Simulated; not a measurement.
# CH4, a composed functional: a self-consistent calculation at fixed positions

Program: an electronic-structure code (development build), plane waves with its own PAW datasets. The system is an isolated atom, molecule or cluster in a periodic box.

## Input

Lengths are in Å, energies in eV and positions fractional. Keys for the starting density, mixing and convergence are left out.

```yaml
crystal:
  lattice:
    - [11.719177, 0.0, 0.0]
    - [0.0, 11.780968, 0.0]
    - [0.0, 0.0, 11.610862]
  atoms:
    - { symbol: C, position: [0.50057, 0.498393872, 0.5100297] }
    - { symbol: H, position: [0.436482886, 0.454862911, 0.440554738] }
    - { symbol: H, position: [0.512913247, 0.434193545, 0.559445262] }
    - { symbol: H, position: [0.563517114, 0.52784599, 0.476262014] }
    - { symbol: H, position: [0.440464843, 0.565806455, 0.554315907] }
kpoints:
  mp_grid: { grid: [1, 1, 1], shift: [0.0, 0.0, 0.0] }
magnetization:
  spin_polarized: false
scf:
  occupations: { method: fermi_dirac, width: 0.0205 }
  lower_state_search: "off"
hamiltonian:
  pseudopotentials: { kind: paw }
  xc: { exchange: r2scan, correlation: pbe }
basis:
  ecutwfc: 500
```

## Result

- Free energy: -315.6764 eV per cell, -63.1353 eV per atom (its zero depends on the PAW datasets)
- Energy extrapolated to zero smearing: -315.6764 eV per cell
- Valence electrons: 8
- k-points at the start of the run: 1
- Spin: not polarised

Electrons near each atom are the smooth valence density's integral over a sphere (radii in Å: C 1.06, H 0.66). The spheres may overlap, only waves up to 11 Å⁻¹ are summed, and the values aren't ionic charges.

| Atom | Electrons |
|---|---|
| C 1 | 4.76 |
| H 2 | 0.75 |
| H 3 | 1.07 |
| H 4 | 1.15 |
| H 5 | 0.78 |

Long-wave Fourier components of the smooth valence density, as its integral over the cell times exp(-iG·r), in electrons:

| h k l | d, Å | Re | Im |
|---|---|---|---|
| 0 1 0 | 11.781 | -7.55 | -0.13 |
| 1 0 0 | 11.719 | -7.55 | -0.27 |
| 0 0 1 | 11.611 | -7.54 | 0.42 |
| 1 1 0 | 8.309 | 7.13 | 0.38 |
| 1 -1 0 | 8.309 | 7.12 | 0.09 |
| 0 1 1 | 8.270 | 7.06 | -0.26 |
| 0 1 -1 | 8.270 | 7.19 | 0.48 |
| 1 0 1 | 8.248 | 7.12 | -0.19 |
| 1 0 -1 | 8.248 | 7.12 | 0.65 |
| 1 1 1 | 6.757 | -6.68 | 0.15 |
| 1 1 -1 | 6.757 | -6.78 | -0.78 |
| 1 -1 1 | 6.757 | -6.77 | 0.22 |
| 1 -1 -1 | 6.757 | -6.68 | -0.35 |
| 0 2 0 | 5.891 | 6.35 | 0.24 |

This state isn't known to be the ground state.
